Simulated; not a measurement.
# Cu2Te4Ga2, PBE: a self-consistent calculation at fixed positions

Program: an electronic-structure code (development build), plane waves with its own PAW datasets. The cell matches entry 1542204 of the Crystallography Open Database, at 1.027 times its volume per atom.

## Input

Lengths are in Å, energies in eV and positions fractional. Keys for the starting density, mixing and convergence are left out.

```yaml
crystal:
  lattice:
    - [0.0, 6.048022, 0.0]
    - [6.048022, 0.0, 0.0]
    - [3.024011, 3.024011, -6.00867]
  atoms:
    - { symbol: Cu, position: [0.0, 0.0, 0.0] }
    - { symbol: Cu, position: [0.75, 0.25, 0.5] }
    - { symbol: Te, position: [0.375, 0.375, 0.75] }
    - { symbol: Te, position: [0.625, 0.125, 0.25] }
    - { symbol: Te, position: [0.875, 0.875, 0.75] }
    - { symbol: Te, position: [0.125, 0.625, 0.25] }
    - { symbol: Ga, position: [0.5, 0.5, 0.0] }
    - { symbol: Ga, position: [0.25, 0.75, 0.5] }
kpoints:
  mp_grid: { grid: [4, 4, 3], shift: [0.5, 0.5, 0.5] }
magnetization:
  spin_polarized: false
scf:
  occupations: { method: fermi_dirac }
  lower_state_search: "off"
hamiltonian:
  pseudopotentials: { kind: paw }
  xc: pbe
basis:
  ecutwfc: 420
```

## Result

- Free energy: -48738.3341 eV per cell, -6092.2918 eV per atom (its zero depends on the PAW datasets)
- Energy extrapolated to zero smearing: -48738.3335 eV per cell
- Valence electrons: 128
- k-points at the start of the run: 16
- Spin: not polarised

Electrons near each atom are the smooth valence density's integral over a sphere (radii in Å: Cu 1.40, Te 1.40, Ga 1.40). The spheres may overlap, only waves up to 11 Å⁻¹ are summed, and the values aren't ionic charges.

| Atom | Electrons |
|---|---|
| Cu 1 | 18.52 |
| Cu 2 | 18.52 |
| Te 3 | 14.25 |
| Te 4 | 14.25 |
| Te 5 | 14.25 |
| Te 6 | 14.25 |
| Ga 7 | 12.10 |
| Ga 8 | 12.10 |

Long-wave Fourier components of the smooth valence density, as its integral over the cell times exp(-iG·r), in electrons:

| h k l | d, Å | Re | Im |
|---|---|---|---|
| 0 1 0 | 5.402 | 6.05 | -6.05 |
| 1 0 0 | 5.402 | 6.05 | 6.05 |
| 0 1 1 | 5.402 | 6.05 | 6.05 |
| 1 0 1 | 5.402 | 6.05 | -6.05 |
| 1 1 0 | 3.484 | 50.5 | 42.3 |
| 1 1 2 | 3.484 | 50.5 | -42.3 |
| 1 -1 1 | 3.484 | 50.5 | 42.2 |
| 1 -1 -1 | 3.484 | 50.5 | -42.2 |
| 0 1 -1 | 3.340 | 5.75 | 5.75 |
| 1 0 -1 | 3.340 | 5.75 | -5.75 |
| 0 1 2 | 3.340 | 5.75 | -5.75 |
| 1 0 2 | 3.340 | 5.75 | 5.75 |
| 0 2 1 | 3.024 | 9.60 | 0.00 |
| 2 0 1 | 3.024 | 9.60 | 0.00 |

This state isn't known to be the ground state.
